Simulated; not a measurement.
# Sn4O6, r2SCAN: a self-consistent calculation at fixed positions

Program: an electronic-structure code (development build), plane waves with its own PAW datasets. The cell is a known structure type with other elements put in, at an estimated volume. It was generated, and needn't be a real material.

## Input

Lengths are in Å, energies in eV and positions fractional. Keys for the starting density, mixing and convergence are left out.

```yaml
crystal:
  lattice:
    - [2.779169, 4.813661, 0.0]
    - [-2.779169, 4.813661, 0.0]
    - [0.0, -3.209107, 4.899553]
  atoms:
    - { symbol: Sn, position: [0.35731, 0.35731, 0.07193] }
    - { symbol: Sn, position: [0.14269, 0.14269, 0.42807] }
    - { symbol: Sn, position: [0.64269, 0.64269, 0.92807] }
    - { symbol: Sn, position: [0.85731, 0.85731, 0.57193] }
    - { symbol: O, position: [0.548, 0.952, 0.75] }
    - { symbol: O, position: [0.25, 0.548, 0.75] }
    - { symbol: O, position: [0.952, 0.25, 0.75] }
    - { symbol: O, position: [0.452, 0.048, 0.25] }
    - { symbol: O, position: [0.75, 0.452, 0.25] }
    - { symbol: O, position: [0.048, 0.75, 0.25] }
kpoints:
  mp_grid: { grid: [4, 4, 4], shift: [0.0, 0.0, 0.5] }
magnetization:
  spin_polarized: false
scf:
  occupations: { method: fermi_dirac }
  lower_state_search: "off"
hamiltonian:
  pseudopotentials: { kind: paw }
  xc: r2scan
basis:
  ecutwfc: 500
```

## Result

- Free energy: -27561.7258 eV per cell, -2756.1726 eV per atom (its zero depends on the PAW datasets)
- Energy extrapolated to zero smearing: -27561.6591 eV per cell
- Valence electrons: 92
- k-points at the start of the run: 10
- Spin: not polarised

Electrons near each atom are the smooth valence density's integral over a sphere (radii in Å: Sn 1.40, O 0.95). The spheres may overlap, only waves up to 11 Å⁻¹ are summed, and the values aren't ionic charges.

| Atom | Electrons |
|---|---|
| Sn 1 | 12.35 |
| Sn 2 | 12.35 |
| Sn 3 | 12.35 |
| Sn 4 | 12.35 |
| O 5 | 5.73 |
| O 6 | 5.73 |
| O 7 | 5.73 |
| O 8 | 5.73 |
| O 9 | 5.73 |
| O 10 | 5.73 |

Long-wave Fourier components of the smooth valence density, as the integral over the cell of the density times exp(-iG·r), in electrons:

| h k l | d, Å | Re | Im |
|---|---|---|---|
| 0 1 -1 | 4.027 | -12.9 | 0.00 |
| 1 0 -1 | 4.027 | -12.9 | 0.00 |
| 1 1 0 | 4.027 | -12.9 | 0.00 |
| 0 1 1 | 2.921 | -25.0 | 0.00 |
| 1 0 1 | 2.921 | -25.0 | 0.00 |
| 1 1 -2 | 2.921 | -25.0 | 0.00 |
| 1 -1 0 | 2.779 | 18.2 | 0.00 |
| 1 2 -1 | 2.779 | 18.2 | 0.00 |
| 2 1 -1 | 2.779 | 18.2 | 0.00 |
| 0 0 2 | 2.450 | -6.34 | 0.00 |
| 1 2 0 | 2.417 | -18.9 | 0.00 |
| 1 -1 1 | 2.417 | -18.9 | 0.00 |
| 1 -1 -1 | 2.417 | 18.9 | 0.00 |
| 2 1 0 | 2.417 | 18.9 | 0.00 |

This state isn't known to be the ground state.
